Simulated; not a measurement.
# TmCo5, PBE: a self-consistent calculation at fixed positions

Program: an electronic-structure code (development build), plane waves with its own PAW datasets. The cell is a known structure type with other elements put in, then strained and with its atoms displaced. It was generated, and needn't be a real material.

## Input

Lengths are in Å, energies in eV and positions fractional. Keys for the starting density, mixing and convergence are left out.

```yaml
crystal:
  lattice:
    - [4.85599, -0.001576, 0.009392]
    - [-2.42936, 4.198839, -0.005363]
    - [0.00748, -0.000613, 3.86888]
  atoms:
    - { symbol: Tm, position: [0.017568, 0.046092, 0.992053], spin: 2.0 }
    - { symbol: Co, position: [0.316264, 0.658742, 0.003939], spin: -3.0 }
    - { symbol: Co, position: [0.644852, 0.315401, 0.959135], spin: 3.0 }
    - { symbol: Co, position: [0.498099, 0.008415, 0.50965], spin: -3.0 }
    - { symbol: Co, position: [0.518129, 0.467176, 0.508478], spin: 3.0 }
    - { symbol: Co, position: [0.045979, 0.526662, 0.499849], spin: -3.0 }
kpoints:
  mp_grid: { grid: [4, 4, 5], shift: [0.5, 0.5, 0.5] }
magnetization:
  spin_polarized: true
scf:
  occupations: { method: fermi_dirac }
hamiltonian:
  pseudopotentials: { kind: paw }
  xc: pbe
basis:
  ecutwfc: 420
```

## Result

- Free energy: -38541.7977 eV per cell, -6423.6329 eV per atom (its zero depends on the PAW datasets)
- Energy extrapolated to zero smearing: -38541.6125 eV per cell
- Valence electrons: 108
- k-points at the start of the run: 40
- Spin: collinear
- Total spin moment of the cell: about -8.4 μB

Electrons near each atom are the smooth valence density's integral over a sphere (radii in Å: Tm 1.40, Co 1.39). The spheres may overlap, only waves up to 11 Å⁻¹ are summed, and the values aren't ionic charges. The spin moments are the program's own, from other spheres that don't overlap.

| Atom | Electrons | Spin moment, μB |
|---|---|---|
| Tm 1 | 21.05 | -1.45 |
| Co 2 | 17.05 | -1.51 |
| Co 3 | 17.26 | -1.48 |
| Co 4 | 17.24 | -1.49 |
| Co 5 | 17.22 | -1.47 |
| Co 6 | 17.10 | -1.50 |

Long-wave Fourier components of the smooth valence density, as its integral over the cell times exp(-iG·r), in electrons:

| h k l | d, Å | Re | Im |
|---|---|---|---|
| 1 -1 0 | 4.205 | -11.7 | -1.03 |
| 1 0 0 | 4.202 | -11.3 | -6.51 |
| 0 1 0 | 4.198 | -9.83 | -7.73 |
| 0 0 1 | 3.869 | 3.42 | 5.72 |
| 1 -1 1 | 2.852 | 18.5 | 5.04 |
| 1 0 1 | 2.851 | 12.8 | -3.73 |
| 0 1 -1 | 2.845 | 11.5 | -3.58 |
| 0 1 1 | 2.845 | 18.6 | -4.05 |
| 1 -1 -1 | 2.842 | 12.2 | 6.42 |
| 1 0 -1 | 2.842 | 18.3 | 1.17 |
| 2 -1 0 | 2.428 | 26.3 | 14.5 |
| 1 -2 0 | 2.425 | 24.7 | 10.0 |
| 1 1 0 | 2.424 | 24.2 | 5.59 |
| 2 -2 0 | 2.102 | 29.4 | -3.62 |

This state isn't known to be the ground state. An open f shell has many self-consistent states, and a run often ends in a higher one.
